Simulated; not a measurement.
# LuMg2Ga, r2SCAN: a self-consistent calculation at fixed positions

Program: an electronic-structure code (development build), plane waves with its own PAW datasets. The cell is a known structure type with other elements put in, then strained and with its atoms displaced. It was generated, and needn't be a real material.

## Input

Lengths are in Å, energies in eV and positions fractional. Keys for the starting density, mixing and convergence are left out.

```yaml
crystal:
  lattice:
    - [-0.005473, 3.481999, 3.484564]
    - [3.471818, -0.010924, 3.490015]
    - [3.439362, 3.454993, 0.021532]
  atoms:
    - { symbol: Lu, position: [0.542409, 0.483239, 0.460494] }
    - { symbol: Mg, position: [0.272425, 0.232943, 0.220545] }
    - { symbol: Mg, position: [0.778172, 0.715508, 0.752434] }
    - { symbol: Ga, position: [0.978239, 0.957957, 0.983001] }
kpoints:
  mp_grid: { grid: [5, 5, 5], shift: [0.5, 0.0, 0.0] }
magnetization:
  spin_polarized: false
scf:
  occupations: { method: fermi_dirac }
  lower_state_search: "off"
hamiltonian:
  pseudopotentials: { kind: paw }
  xc: r2scan
basis:
  ecutwfc: 500
```

## Result

- Free energy: -22386.6675 eV per cell, -5596.6669 eV per atom (its zero depends on the PAW datasets)
- Energy extrapolated to zero smearing: -22386.6387 eV per cell
- Valence electrons: 58
- k-points at the start of the run: 63
- Spin: not polarised

Electrons near each atom are the smooth valence density's integral over a sphere (radii in Å: Lu 1.40, Mg 1.40, Ga 1.40). The spheres may overlap, only waves up to 11 Å⁻¹ are summed, and the values aren't ionic charges.

| Atom | Electrons |
|---|---|
| Lu 1 | 22.93 |
| Mg 2 | 9.04 |
| Mg 3 | 9.07 |
| Ga 4 | 11.93 |

Long-wave Fourier components of the smooth valence density, as its integral over the cell times exp(-iG·r), in electrons:

| h k l | d, Å | Re | Im |
|---|---|---|---|
| 0 1 0 | 4.025 | -10.4 | 0.52 |
| 1 0 0 | 4.017 | -8.42 | 6.60 |
| 1 1 1 | 4.008 | -11.6 | 3.29 |
| 0 0 1 | 3.975 | -7.09 | -3.60 |
| 1 1 0 | 3.476 | 12.2 | 0.78 |
| 1 0 1 | 3.474 | 13.1 | 3.14 |
| 0 1 1 | 3.458 | 11.8 | 6.28 |
| 1 -1 0 | 2.464 | 34.2 | -10.5 |
| 2 1 1 | 2.463 | 34.0 | 1.23 |
| 1 2 1 | 2.461 | 33.0 | 11.6 |
| 0 1 -1 | 2.451 | 35.3 | 0.10 |
| 1 0 -1 | 2.442 | 33.3 | -10.2 |
| 1 1 2 | 2.437 | 33.0 | 11.7 |
| 2 0 1 | 2.102 | -7.66 | 6.75 |

This state isn't known to be the ground state.
